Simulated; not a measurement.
# TlSi2, LDA: a self-consistent calculation at fixed positions

Program: an electronic-structure code (development build), plane waves with its own PAW datasets. The cell is a crystal's, with a point defect. It was generated, and needn't be a real material.

## Input

Lengths are in Å, energies in eV and positions fractional. Keys for the starting density, mixing and convergence are left out.

```yaml
crystal:
  lattice:
    - [3.955904, 0.138442, 0.019475]
    - [-1.858057, 3.306687, -0.069082]
    - [0.020629, -0.072586, 4.157136]
  atoms:
    - { symbol: Tl, position: [0.943539, 0.939093, 0.002627] }
    - { symbol: Si, position: [0.301399, 0.572206, 0.470533] }
    - { symbol: Si, position: [0.679549, 0.312413, 0.499417] }
kpoints:
  mp_grid: { grid: [5, 5, 4], shift: [0.5, 0.0, 0.5] }
magnetization:
  spin_polarized: false
scf:
  occupations: { method: fermi_dirac }
  lower_state_search: "off"
hamiltonian:
  pseudopotentials: { kind: paw }
  xc: lda
basis:
  ecutwfc: 420
```

## Result

- Free energy: -12362.1587 eV per cell, -4120.7196 eV per atom (its zero depends on the PAW datasets)
- Energy extrapolated to zero smearing: -12362.1376 eV per cell
- Valence electrons: 21
- k-points at the start of the run: 50
- Spin: not polarised

Electrons near each atom are the smooth valence density's integral over a sphere (radii in Å: Tl 1.40, Si 1.40). The spheres may overlap, only waves up to 11 Å⁻¹ are summed, and the values aren't ionic charges.

| Atom | Electrons |
|---|---|
| Tl 1 | 11.41 |
| Si 2 | 3.69 |
| Si 3 | 3.71 |

Long-wave Fourier components of the smooth valence density, as its integral over the cell times exp(-iG·r), in electrons:

| h k l | d, Å | Re | Im |
|---|---|---|---|
| 0 0 1 | 4.155 | 4.98 | -0.54 |
| 1 0 0 | 3.517 | 6.37 | 2.72 |
| 0 1 0 | 3.368 | 5.33 | 2.19 |
| 1 -1 0 | 3.306 | 6.53 | 0.12 |
| 1 0 -1 | 2.695 | 6.38 | 2.18 |
| 1 0 1 | 2.674 | 6.12 | 2.07 |
| 0 1 -1 | 2.663 | 6.43 | 2.57 |
| 1 -1 1 | 2.622 | 6.53 | -0.41 |
| 0 1 1 | 2.572 | 6.21 | 2.48 |
| 1 -1 -1 | 2.553 | 6.04 | -0.23 |
| 0 0 2 | 2.078 | 4.41 | -0.06 |
| 1 1 0 | 2.014 | 2.85 | 2.57 |
| 2 -1 0 | 1.974 | 3.34 | 1.22 |
| 1 -2 0 | 1.895 | 2.94 | -1.23 |

This state isn't known to be the ground state.
